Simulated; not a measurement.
# O6Cu3LuBa2, r2SCAN: a self-consistent calculation at fixed positions

Program: an electronic-structure code (development build), plane waves with its own PAW datasets. The cell matches entry 1534028 of the Crystallography Open Database, at 0.992 times its volume per atom.

## Input

Lengths are in Å, energies in eV and positions fractional. Keys for the starting density, mixing and convergence are left out.

```yaml
crystal:
  lattice:
    - [3.82937337, 0.0, 0.0]
    - [0.0, 3.82937337, 0.0]
    - [0.0, 0.0, 11.8085393]
  atoms:
    - { symbol: O, position: [0.0, 0.0, 0.1521] }
    - { symbol: O, position: [0.0, 0.0, 0.8479] }
    - { symbol: Cu, position: [0.0, 0.0, 0.3636] }
    - { symbol: Cu, position: [0.0, 0.0, 0.6364] }
    - { symbol: Lu, position: [0.5, 0.5, 0.5] }
    - { symbol: Ba, position: [0.5, 0.5, 0.1957] }
    - { symbol: Ba, position: [0.5, 0.5, 0.8043] }
    - { symbol: Cu, position: [0.0, 0.0, 0.0] }
    - { symbol: O, position: [0.0, 0.5, 0.3816] }
    - { symbol: O, position: [0.5, 0.0, 0.3816] }
    - { symbol: O, position: [0.0, 0.5, 0.6184] }
    - { symbol: O, position: [0.5, 0.0, 0.6184] }
kpoints:
  mp_grid: { grid: [5, 5, 2], shift: [0.0, 0.0, 0.5] }
magnetization:
  spin_polarized: false
scf:
  occupations: { method: fermi_dirac }
  lower_state_search: "off"
hamiltonian:
  pseudopotentials: { kind: paw }
  xc: r2scan
basis:
  ecutwfc: 500
```

## Result

- Free energy: -49987.4801 eV per cell, -4165.6233 eV per atom (its zero depends on the PAW datasets)
- Energy extrapolated to zero smearing: -49987.4515 eV per cell
- Valence electrons: 138
- k-points at the start of the run: 6
- Spin: not polarised

Electrons near each atom are the smooth valence density's integral over a sphere (radii in Å: O 0.95, Cu 1.40, Lu 1.40, Ba 1.40). The spheres may overlap, only waves up to 11 Å⁻¹ are summed, and the values aren't ionic charges.

| Atom | Electrons |
|---|---|
| O 1 | 5.68 |
| O 2 | 5.68 |
| Cu 3 | 19.26 |
| Cu 4 | 19.26 |
| Lu 5 | 22.96 |
| Ba 6 | 7.38 |
| Ba 7 | 7.38 |
| Cu 8 | 19.24 |
| O 9 | 5.74 |
| O 10 | 5.74 |
| O 11 | 5.74 |
| O 12 | 5.74 |

Long-wave Fourier components of the smooth valence density, as its integral over the cell times exp(-iG·r), in electrons:

| h k l | d, Å | Re | Im |
|---|---|---|---|
| 0 0 1 | 11.809 | -34.3 | 0.00 |
| 0 0 2 | 5.904 | 21.4 | 0.00 |
| 0 0 3 | 3.936 | 17.1 | 0.00 |
| 0 1 0 | 3.829 | 28.7 | 0.00 |
| 1 0 0 | 3.829 | 28.7 | 0.00 |
| 0 1 1 | 3.643 | 17.0 | 0.00 |
| 0 1 -1 | 3.643 | 17.0 | 0.00 |
| 1 0 1 | 3.643 | 17.0 | 0.00 |
| 1 0 -1 | 3.643 | 17.0 | 0.00 |
| 0 1 2 | 3.213 | -4.28 | 0.00 |
| 0 1 -2 | 3.213 | -4.28 | 0.00 |
| 1 0 2 | 3.213 | -4.28 | 0.00 |
| 1 0 -2 | 3.213 | -4.28 | 0.00 |
| 0 0 4 | 2.952 | -19.4 | 0.00 |

This state isn't known to be the ground state.
